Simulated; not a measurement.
# Sr2B4Ir4, r2SCAN: a self-consistent calculation at fixed positions

Program: an electronic-structure code (development build), plane waves with its own PAW datasets. The cell is strained, with displaced atoms. It was generated, and needn't be a real material.

## Input

Lengths are in Å, energies in eV and positions fractional. Keys for the starting density, mixing and convergence are left out.

```yaml
crystal:
  lattice:
    - [0.009737, 4.639962, 3.009327]
    - [0.012757, -4.651231, 3.02691]
    - [5.397378, 0.003913, -2.998108]
  atoms:
    - { symbol: Sr, position: [0.939476, 0.9694, 0.987625] }
    - { symbol: Sr, position: [0.733932, 0.237454, 0.479918] }
    - { symbol: B, position: [0.364662, 0.688739, 0.029243] }
    - { symbol: B, position: [0.675545, 0.302992, 0.962981] }
    - { symbol: B, position: [0.42142, 0.589248, 0.48982] }
    - { symbol: B, position: [0.056212, 0.926329, 0.511433] }
    - { symbol: Ir, position: [0.383083, 0.388462, 0.748097] }
    - { symbol: Ir, position: [0.625466, 0.655023, 0.265907] }
    - { symbol: Ir, position: [0.431111, 0.909682, 0.795072] }
    - { symbol: Ir, position: [0.154389, 0.634393, 0.253373] }
kpoints:
  mp_grid: { grid: [4, 4, 4], shift: [0.0, 0.5, 0.5] }
magnetization:
  spin_polarized: false
scf:
  occupations: { method: fermi_dirac, width: 0.1185 }
  lower_state_search: "off"
hamiltonian:
  pseudopotentials: { kind: paw }
  xc: r2scan
basis:
  ecutwfc: 500
```

## Result

- Free energy: -55535.4895 eV per cell, -5553.5490 eV per atom (its zero depends on the PAW datasets)
- Energy extrapolated to zero smearing: -55535.4449 eV per cell
- Valence electrons: 100
- k-points at the start of the run: 32
- Spin: not polarised

Electrons near each atom are the smooth valence density's integral over a sphere (radii in Å: Sr 1.40, B 1.15, Ir 1.40). The spheres may overlap, only waves up to 11 Å⁻¹ are summed, and the values aren't ionic charges.

| Atom | Electrons |
|---|---|
| Sr 1 | 8.25 |
| Sr 2 | 8.15 |
| B 3 | 3.62 |
| B 4 | 3.36 |
| B 5 | 3.42 |
| B 6 | 2.88 |
| Ir 7 | 16.39 |
| Ir 8 | 16.71 |
| Ir 9 | 16.60 |
| Ir 10 | 16.51 |

Long-wave Fourier components of the smooth valence density, as its integral over the cell times exp(-iG·r), in electrons:

| h k l | d, Å | Re | Im |
|---|---|---|---|
| 0 0 1 | 5.409 | 2.06 | -0.75 |
| 1 -1 0 | 4.646 | -0.07 | 8.37 |
| 0 1 0 | 4.603 | -9.48 | 16.2 |
| 1 0 0 | 4.588 | -20.6 | -8.23 |
| 0 1 -1 | 4.580 | -13.8 | -10.9 |
| 1 0 -1 | 4.568 | -10.6 | 14.5 |
| 1 -1 -1 | 3.525 | 0.20 | -0.36 |
| 1 -1 1 | 3.523 | 4.92 | 3.16 |
| 1 1 -1 | 3.018 | 0.01 | 4.25 |
| 0 1 1 | 2.948 | 22.9 | 17.5 |
| 1 0 1 | 2.943 | 10.5 | -17.1 |
| 0 1 -2 | 2.929 | 19.2 | -19.2 |
| 1 0 -2 | 2.927 | 19.6 | 21.7 |
| 0 0 2 | 2.704 | -21.6 | 8.58 |

This state isn't known to be the ground state.
